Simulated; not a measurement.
# PbSe, a composed functional: a self-consistent calculation at fixed positions

Program: an electronic-structure code (development build), plane waves with its own PAW datasets. The cell matches entry 9008695 of the Crystallography Open Database, at 0.969 times its volume per atom.

## Input

Lengths are in Å, energies in eV and positions fractional. Keys for the starting density, mixing and convergence are left out.

```yaml
crystal:
  lattice:
    - [0.0, 3.03015303, 3.03015303]
    - [3.03015303, 0.0, 3.03015303]
    - [3.03015303, 3.03015303, 0.0]
  atoms:
    - { symbol: Pb, position: [0.0, 0.0, 0.0] }
    - { symbol: Se, position: [0.5, 0.5, 0.5] }
kpoints:
  mp_grid: { grid: [5, 5, 5], shift: [0.0, 0.0, 0.0] }
magnetization:
  spin_polarized: false
scf:
  occupations: { method: fermi_dirac, width: 0.1337 }
  lower_state_search: "off"
hamiltonian:
  pseudopotentials: { kind: paw }
  xc: { exchange: { b88: 0.54, rpbe: 0.46 }, correlation: lyp }
basis:
  ecutwfc: 420
```

## Result

- Free energy: -17400.4317 eV per cell, -8700.2159 eV per atom (its zero depends on the PAW datasets)
- Energy extrapolated to zero smearing: -17400.4303 eV per cell
- Valence electrons: 30
- k-points at the start of the run: 10
- Spin: not polarised

Electrons near each atom are the smooth valence density's integral over a sphere (radii in Å: Pb 1.40, Se 1.40). The spheres may overlap, only waves up to 11 Å⁻¹ are summed, and the values aren't ionic charges.

| Atom | Electrons |
|---|---|
| Pb 1 | 11.90 |
| Se 2 | 15.03 |

Long-wave Fourier components of the smooth valence density, as its integral over the cell times exp(-iG·r), in electrons:

| h k l | d, Å | Re | Im |
|---|---|---|---|
| 0 0 1 | 3.499 | -3.40 | 0.00 |
| 0 1 0 | 3.499 | -3.40 | 0.00 |
| 1 0 0 | 3.499 | -3.40 | 0.00 |
| 1 1 1 | 3.499 | -3.40 | 0.00 |
| 0 1 1 | 3.030 | 18.6 | 0.00 |
| 1 0 1 | 3.030 | 18.6 | 0.00 |
| 1 1 0 | 3.030 | 18.6 | 0.00 |
| 0 1 -1 | 2.143 | 13.1 | 0.00 |
| 1 0 -1 | 2.143 | 13.1 | 0.00 |
| 1 1 2 | 2.143 | 13.1 | 0.00 |
| 1 2 1 | 2.143 | 13.1 | 0.00 |
| 1 -1 0 | 2.143 | 13.1 | 0.00 |
| 2 1 1 | 2.143 | 13.1 | 0.00 |
| 1 1 -1 | 1.827 | -3.44 | 0.00 |

This state isn't known to be the ground state.
